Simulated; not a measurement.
# I2Cd4As6, PBE: a self-consistent calculation at fixed positions

Program: an electronic-structure code (development build), plane waves with its own PAW datasets. The cell is strained, with displaced atoms. It was generated, and needn't be a real material.

## Input

Lengths are in Å, energies in eV and positions fractional. Keys for the starting density, mixing and convergence are left out.

```yaml
crystal:
  lattice:
    - [3.943167, 4.584553, 0.108841]
    - [4.116239, -4.736734, -0.064908]
    - [1.363296, -0.168042, -7.800617]
  atoms:
    - { symbol: I, position: [0.604322, 0.887597, 0.920796] }
    - { symbol: I, position: [0.887126, 0.631415, 0.467209] }
    - { symbol: Cd, position: [0.137873, 0.854218, 0.977337] }
    - { symbol: Cd, position: [0.832943, 0.167607, 0.505297] }
    - { symbol: Cd, position: [0.602462, 0.330427, 0.921167] }
    - { symbol: Cd, position: [0.345104, 0.671871, 0.403491] }
    - { symbol: As, position: [0.190232, 0.088338, 0.672313] }
    - { symbol: As, position: [0.07618, 0.205732, 0.179515] }
    - { symbol: As, position: [0.024546, 0.454285, 0.96653] }
    - { symbol: As, position: [0.432059, 0.984033, 0.453493] }
    - { symbol: As, position: [0.401184, 0.351639, 0.233237] }
    - { symbol: As, position: [0.353896, 0.41521, 0.726467] }
kpoints:
  mp_grid: { grid: [3, 3, 3], shift: [0.5, 0.0, 0.0] }
magnetization:
  spin_polarized: false
scf:
  occupations: { method: fermi_dirac }
  lower_state_search: "off"
hamiltonian:
  pseudopotentials: { kind: paw }
  xc: pbe
basis:
  ecutwfc: 420
```

## Result

- Free energy: -77177.8540 eV per cell, -6431.4878 eV per atom (its zero depends on the PAW datasets)
- Energy extrapolated to zero smearing: -77177.8512 eV per cell
- Valence electrons: 204
- k-points at the start of the run: 14
- Spin: not polarised

Electrons near each atom are the smooth valence density's integral over a sphere (radii in Å: I 1.40, Cd 1.40, As 1.40). The spheres may overlap, only waves up to 11 Å⁻¹ are summed, and the values aren't ionic charges.

| Atom | Electrons |
|---|---|
| I 1 | 15.15 |
| I 2 | 15.16 |
| Cd 3 | 18.81 |
| Cd 4 | 18.76 |
| Cd 5 | 19.00 |
| Cd 6 | 19.23 |
| As 7 | 14.30 |
| As 8 | 14.51 |
| As 9 | 14.27 |
| As 10 | 14.62 |
| As 11 | 14.29 |
| As 12 | 14.32 |

Long-wave Fourier components of the smooth valence density, as its integral over the cell times exp(-iG·r), in electrons:

| h k l | d, Å | Re | Im |
|---|---|---|---|
| 0 0 1 | 7.804 | -1.51 | 4.28 |
| 0 1 0 | 6.137 | -0.10 | -20.8 |
| 1 0 0 | 5.954 | -5.47 | -28.0 |
| 0 1 1 | 5.227 | -3.07 | -0.09 |
| 1 0 1 | 4.981 | -2.41 | -5.59 |
| 1 -1 0 | 4.656 | -6.28 | -0.15 |
| 1 0 -1 | 4.519 | 11.3 | 2.31 |
| 0 1 -1 | 4.502 | -11.2 | -12.0 |
| 1 -1 -1 | 4.065 | -6.72 | -19.6 |
| 1 1 0 | 3.972 | 12.0 | -0.84 |
| 1 -1 1 | 3.935 | 18.3 | -13.7 |
| 0 0 2 | 3.902 | 46.1 | 32.7 |
| 1 1 1 | 3.804 | -5.88 | 9.04 |
| 0 1 2 | 3.547 | -16.0 | 19.3 |

This state isn't known to be the ground state.
